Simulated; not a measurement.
# Ag6P4, PBE: a self-consistent calculation at fixed positions

Program: an electronic-structure code (development build), plane waves with its own PAW datasets. The cell is a known structure type with other elements put in, then strained and with its atoms displaced. It was generated, and needn't be a real material.

## Input

Lengths are in Å, energies in eV and positions fractional. Keys for the starting density, mixing and convergence are left out.

```yaml
crystal:
  lattice:
    - [5.637915, -0.046319, -0.073554]
    - [-0.046319, 5.842537, 0.083033]
    - [-0.073554, 0.083033, 5.899882]
  atoms:
    - { symbol: Ag, position: [0.031834, 0.488095, 0.455464] }
    - { symbol: Ag, position: [0.009988, 0.515579, 0.027344] }
    - { symbol: Ag, position: [0.507999, 0.064412, 0.488047] }
    - { symbol: Ag, position: [0.967898, 0.007363, 0.513742] }
    - { symbol: Ag, position: [0.512652, 0.03183, 0.039464] }
    - { symbol: Ag, position: [0.500451, 0.522057, 0.999671] }
    - { symbol: P, position: [0.252018, 0.256707, 0.258404] }
    - { symbol: P, position: [0.220331, 0.726389, 0.740504] }
    - { symbol: P, position: [0.757493, 0.73536, 0.276582] }
    - { symbol: P, position: [0.737892, 0.230681, 0.741947] }
kpoints:
  mp_grid: { grid: [3, 3, 3], shift: [0.5, 0.5, 0.5] }
magnetization:
  spin_polarized: false
scf:
  occupations: { method: methfessel_paxton, width: 0.058 }
  lower_state_search: "off"
hamiltonian:
  pseudopotentials: { kind: paw }
  xc: pbe
basis:
  ecutwfc: 420
```

## Result

- Free energy: -48560.2482 eV per cell, -4856.0248 eV per atom (its zero depends on the PAW datasets)
- Energy extrapolated to zero smearing: -48560.2474 eV per cell
- Valence electrons: 134
- k-points at the start of the run: 14
- Spin: not polarised

Electrons near each atom are the smooth valence density's integral over a sphere (radii in Å: Ag 1.40, P 1.39). The spheres may overlap, only waves up to 11 Å⁻¹ are summed, and the values aren't ionic charges.

| Atom | Electrons |
|---|---|
| Ag 1 | 18.49 |
| Ag 2 | 18.34 |
| Ag 3 | 18.47 |
| Ag 4 | 18.35 |
| Ag 5 | 18.21 |
| Ag 6 | 18.20 |
| P 7 | 5.03 |
| P 8 | 4.53 |
| P 9 | 4.66 |
| P 10 | 4.78 |

Long-wave Fourier components of the smooth valence density, as its integral over the cell times exp(-iG·r), in electrons:

| h k l | d, Å | Re | Im |
|---|---|---|---|
| 0 0 1 | 5.897 | -1.23 | -11.4 |
| 0 1 0 | 5.840 | -2.04 | -8.04 |
| 1 0 0 | 5.636 | -0.11 | 1.25 |
| 0 1 1 | 4.209 | -31.0 | 11.7 |
| 1 0 -1 | 4.127 | -27.6 | -0.55 |
| 0 1 -1 | 4.093 | -28.2 | 4.35 |
| 1 -1 0 | 4.088 | -28.9 | 1.96 |
| 1 1 0 | 4.024 | -27.8 | 16.7 |
| 1 0 1 | 4.024 | -29.3 | -1.28 |
| 1 -1 -1 | 3.421 | -0.75 | -4.99 |
| 1 1 1 | 3.326 | 0.48 | 13.7 |
| 1 1 -1 | 3.322 | -1.38 | -25.3 |
| 1 -1 1 | 3.301 | -1.43 | 0.59 |
| 0 0 2 | 2.948 | 63.5 | -3.40 |

This state isn't known to be the ground state.
